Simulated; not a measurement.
# Sc3C4, r2SCAN: a self-consistent calculation at fixed positions

Program: an electronic-structure code (development build), plane waves with its own PAW datasets. The cell is a crystal's, with a point defect. It was generated, and needn't be a real material.

## Input

Lengths are in Å, energies in eV and positions fractional. Keys for the starting density, mixing and convergence are left out.

```yaml
crystal:
  lattice:
    - [-0.01588, 4.372399, 0.029976]
    - [3.426036, -0.012328, 0.019254]
    - [1.671073, 2.138934, -6.01256]
  atoms:
    - { symbol: Sc, position: [0.482228, 0.002151, 0.984737] }
    - { symbol: Sc, position: [0.775872, 0.870687, 0.377258] }
    - { symbol: Sc, position: [0.21777, 0.228245, 0.614878] }
    - { symbol: C, position: [0.498864, 0.558647, 0.734664] }
    - { symbol: C, position: [0.834677, 0.554093, 0.750289] }
    - { symbol: C, position: [0.490947, 0.408486, 0.245392] }
    - { symbol: C, position: [0.216951, 0.374146, 0.214842] }
kpoints:
  mp_grid: { grid: [4, 5, 3], shift: [0.0, 0.0, 0.0] }
magnetization:
  spin_polarized: false
scf:
  occupations: { method: cold, width: 0.018 }
  lower_state_search: "off"
hamiltonian:
  pseudopotentials: { kind: paw }
  xc: r2scan
basis:
  ecutwfc: 500
```

## Result

- Free energy: -7428.6597 eV per cell, -1061.2371 eV per atom (its zero depends on the PAW datasets)
- Energy extrapolated to zero smearing: -7428.6597 eV per cell
- Valence electrons: 49
- k-points at the start of the run: 31
- Spin: not polarised

Electrons near each atom are the smooth valence density's integral over a sphere (radii in Å: Sc 1.40, C 1.06). The spheres may overlap, only waves up to 11 Å⁻¹ are summed, and the values aren't ionic charges.

| Atom | Electrons |
|---|---|
| Sc 1 | 9.88 |
| Sc 2 | 9.71 |
| Sc 3 | 9.99 |
| C 4 | 4.09 |
| C 5 | 3.95 |
| C 6 | 4.38 |
| C 7 | 4.33 |

Long-wave Fourier components of the smooth valence density, as its integral over the cell times exp(-iG·r), in electrons:

| h k l | d, Å | Re | Im |
|---|---|---|---|
| 0 0 1 | 6.037 | -3.80 | 0.70 |
| 1 0 0 | 4.129 | -8.88 | -1.39 |
| 1 0 1 | 4.093 | -4.48 | -0.93 |
| 0 1 0 | 3.305 | 3.23 | -3.50 |
| 0 1 1 | 3.286 | 5.31 | -2.11 |
| 0 0 2 | 3.018 | -2.26 | -0.47 |
| 1 0 -1 | 2.981 | -11.7 | -1.26 |
| 1 0 2 | 2.941 | -16.1 | -2.10 |
| 1 -1 0 | 2.706 | 9.33 | 2.39 |
| 1 1 1 | 2.687 | 8.96 | -3.36 |
| 0 1 -1 | 2.623 | -0.62 | 3.07 |
| 0 1 2 | 2.594 | 2.42 | 5.64 |
| 1 1 0 | 2.471 | -13.3 | 2.24 |
| 1 -1 1 | 2.470 | -8.84 | -4.13 |

This state isn't known to be the ground state.
